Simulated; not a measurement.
# Ni3Nb, a composed functional: a self-consistent calculation at fixed positions

Program: an electronic-structure code (development build), plane waves with its own PAW datasets. The cell is a crystal's, with a point defect. It was generated, and needn't be a real material.

## Input

Lengths are in Å, energies in eV and positions fractional. Keys for the starting density, mixing and convergence are left out.

```yaml
crystal:
  lattice:
    - [-0.035086, 3.559494, -0.108615]
    - [3.670262, -0.035086, 0.081542]
    - [1.734131, 1.873369, -3.874492]
  atoms:
    - { symbol: Ni, position: [0.985855, 0.999325, 0.003408] }
    - { symbol: Ni, position: [0.494797, 0.508802, 0.002056] }
    - { symbol: Nb, position: [0.771362, 0.269102, 0.484876] }
    - { symbol: Ni, position: [0.24069, 0.743818, 0.490799] }
kpoints:
  mp_grid: { grid: [6, 5, 5], shift: [0.5, 0.5, 0.0] }
magnetization:
  spin_polarized: false
scf:
  occupations: { method: gaussian, width: 0.0838 }
  lower_state_search: "off"
hamiltonian:
  pseudopotentials: { kind: paw }
  xc:
    exchange: { pbe: { weight: 1.0, kappa: 1.266, mu: 0.1287 } }
    correlation: lyp
basis:
  ecutwfc: 420
```

## Result

- Free energy: -21903.9517 eV per cell, -5475.9879 eV per atom (its zero depends on the PAW datasets)
- Energy extrapolated to zero smearing: -21903.9481 eV per cell
- Valence electrons: 67
- k-points at the start of the run: 75
- Spin: not polarised

Electrons near each atom are the smooth valence density's integral over a sphere (radii in Å: Ni 1.38, Nb 1.40). The spheres may overlap, only waves up to 11 Å⁻¹ are summed, and the values aren't ionic charges.

| Atom | Electrons |
|---|---|
| Ni 1 | 17.92 |
| Ni 2 | 17.95 |
| Nb 3 | 11.57 |
| Ni 4 | 18.00 |

Long-wave Fourier components of the smooth valence density, as the integral over the cell of the density times exp(-iG·r), in electrons:

| h k l | d, Å | Re | Im |
|---|---|---|---|
| 0 0 1 | 3.853 | 6.61 | -2.21 |
| 0 1 0 | 3.368 | -1.47 | 7.63 |
| 1 0 1 | 3.302 | -1.99 | 7.35 |
| 0 1 1 | 3.257 | 1.59 | -6.00 |
| 1 0 0 | 3.158 | 1.75 | -6.09 |
| 1 -1 0 | 2.575 | 6.87 | 2.00 |
| 1 1 1 | 2.530 | 7.14 | -0.61 |
| 1 -1 1 | 2.217 | 38.3 | 2.80 |
| 0 1 -1 | 2.148 | 0.72 | -6.20 |
| 1 0 2 | 2.142 | 1.68 | -6.24 |
| 1 1 2 | 2.127 | 36.7 | 2.08 |
| 1 1 0 | 2.103 | 36.4 | 0.83 |
| 1 -1 -1 | 2.072 | 36.0 | 1.39 |
| 0 1 2 | 2.063 | -1.36 | 7.14 |

This state isn't known to be the ground state. Spin polarisation was switched off, and a magnetic state may lie much lower.
